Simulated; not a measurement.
# I, a composed functional: a self-consistent calculation at fixed positions

Program: an electronic-structure code (development build), plane waves with its own PAW datasets. The cell is a known structure type with other elements put in, at an estimated volume. It was generated, and needn't be a real material.

## Input

Lengths are in Å, energies in eV and positions fractional. Keys for the starting density, mixing and convergence are left out.

```yaml
crystal:
  lattice:
    - [0.0, 2.863876, 2.863876]
    - [2.863876, 0.0, 2.863876]
    - [2.863876, 2.863876, 0.0]
  atoms:
    - { symbol: I, position: [0.0, 0.0, 0.0] }
kpoints:
  mp_grid: { grid: [5, 5, 5], shift: [0.0, 0.0, 0.0] }
magnetization:
  spin_polarized: false
scf:
  occupations: { method: cold, width: 0.0221 }
  lower_state_search: "off"
hamiltonian:
  pseudopotentials: { kind: paw }
  xc: { exchange: r2scan, correlation: pbe }
basis:
  ecutwfc: 500
```

## Result

- Free energy: -7526.8177 eV per cell, -7526.8177 eV per atom (its zero depends on the PAW datasets)
- Energy extrapolated to zero smearing: -7526.8176 eV per cell
- Valence electrons: 17
- k-points at the start of the run: 10
- Spin: not polarised

Electrons near each atom are the smooth valence density's integral over a sphere (radii in Å: I 1.40). The spheres may overlap, only waves up to 11 Å⁻¹ are summed, and the values aren't ionic charges.

| Atom | Electrons |
|---|---|
| I 1 | 14.83 |

Long-wave Fourier components of the smooth valence density, as its integral over the cell times exp(-iG·r), in electrons:

| h k l | d, Å | Re | Im |
|---|---|---|---|
| 0 0 1 | 3.307 | 10.8 | 0.00 |
| 0 1 0 | 3.307 | 10.8 | 0.00 |
| 1 0 0 | 3.307 | 10.8 | 0.00 |
| 1 1 1 | 3.307 | 10.8 | 0.00 |
| 0 1 1 | 2.864 | 9.62 | 0.00 |
| 1 0 1 | 2.864 | 9.62 | 0.00 |
| 1 1 0 | 2.864 | 9.62 | 0.00 |
| 0 1 -1 | 2.025 | 6.58 | 0.00 |
| 1 0 -1 | 2.025 | 6.58 | 0.00 |
| 1 1 2 | 2.025 | 6.58 | 0.00 |
| 1 2 1 | 2.025 | 6.58 | 0.00 |
| 1 -1 0 | 2.025 | 6.58 | 0.00 |
| 2 1 1 | 2.025 | 6.58 | 0.00 |
| 0 1 2 | 1.727 | 5.28 | 0.00 |

This state isn't known to be the ground state.
